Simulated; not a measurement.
# SeBi2O2, r2SCAN: a self-consistent calculation at fixed positions

Program: an electronic-structure code (development build), plane waves with its own PAW datasets. The cell is a known structure type with other elements put in, at an estimated volume, with no exact symmetry. It was generated, and needn't be a real material.

## Input

Lengths are in Å, energies in eV and positions fractional. Keys for the starting density, mixing and convergence are left out.

```yaml
crystal:
  lattice:
    - [0.09158731, 3.97058174, -0.11687844]
    - [3.88648821, 0.09158731, 0.05273344]
    - [1.90627938, 2.21451271, -6.54944892]
  atoms:
    - { symbol: Se, position: [0.009119, 0.994584, 0.002415] }
    - { symbol: Bi, position: [0.365327, 0.339358, 0.287881] }
    - { symbol: Bi, position: [0.635613, 0.645114, 0.711603] }
    - { symbol: O, position: [0.501792, 0.994067, 0.001343] }
    - { symbol: O, position: [0.996181, 0.496517, 0.993981] }
kpoints:
  mp_grid: { grid: [5, 5, 3], shift: [0.5, 0.0, 0.0] }
magnetization:
  spin_polarized: false
scf:
  occupations: { method: methfessel_paxton, width: 0.1628 }
  lower_state_search: "off"
hamiltonian:
  pseudopotentials: { kind: paw }
  xc: r2scan
basis:
  ecutwfc: 500
```

## Result

- Free energy: -31431.1273 eV per cell, -6286.2255 eV per atom (its zero depends on the PAW datasets)
- Energy extrapolated to zero smearing: -31431.1268 eV per cell
- Valence electrons: 58
- k-points at the start of the run: 38
- Spin: not polarised

Electrons near each atom are the smooth valence density's integral over a sphere (radii in Å: Se 1.40, Bi 1.40, O 0.95). The spheres may overlap, only waves up to 11 Å⁻¹ are summed, and the values aren't ionic charges.

| Atom | Electrons |
|---|---|
| Se 1 | 15.56 |
| Bi 2 | 12.56 |
| Bi 3 | 12.55 |
| O 4 | 5.69 |
| O 5 | 5.72 |

Long-wave Fourier components of the smooth valence density, as the integral over the cell of the density times exp(-iG·r), in electrons:

| h k l | d, Å | Re | Im |
|---|---|---|---|
| 0 0 1 | 6.507 | 19.6 | -0.07 |
| 1 0 1 | 3.854 | 1.16 | -0.46 |
| 0 1 0 | 3.749 | 1.26 | -0.05 |
| 1 0 0 | 3.730 | -0.43 | -0.47 |
| 0 1 1 | 3.692 | -0.34 | -0.54 |
| 0 0 2 | 3.254 | 5.35 | -0.11 |
| 1 0 2 | 3.015 | 25.3 | -0.36 |
| 0 1 -1 | 2.934 | 24.7 | 1.46 |
| 0 1 2 | 2.853 | 23.5 | 0.39 |
| 1 0 -1 | 2.844 | 23.3 | -0.53 |
| 1 1 1 | 2.842 | 16.6 | -0.13 |
| 1 -1 0 | 2.709 | 15.6 | -1.45 |
| 1 1 2 | 2.625 | -1.33 | -1.21 |
| 1 1 0 | 2.584 | -1.29 | -0.65 |

This state isn't known to be the ground state.
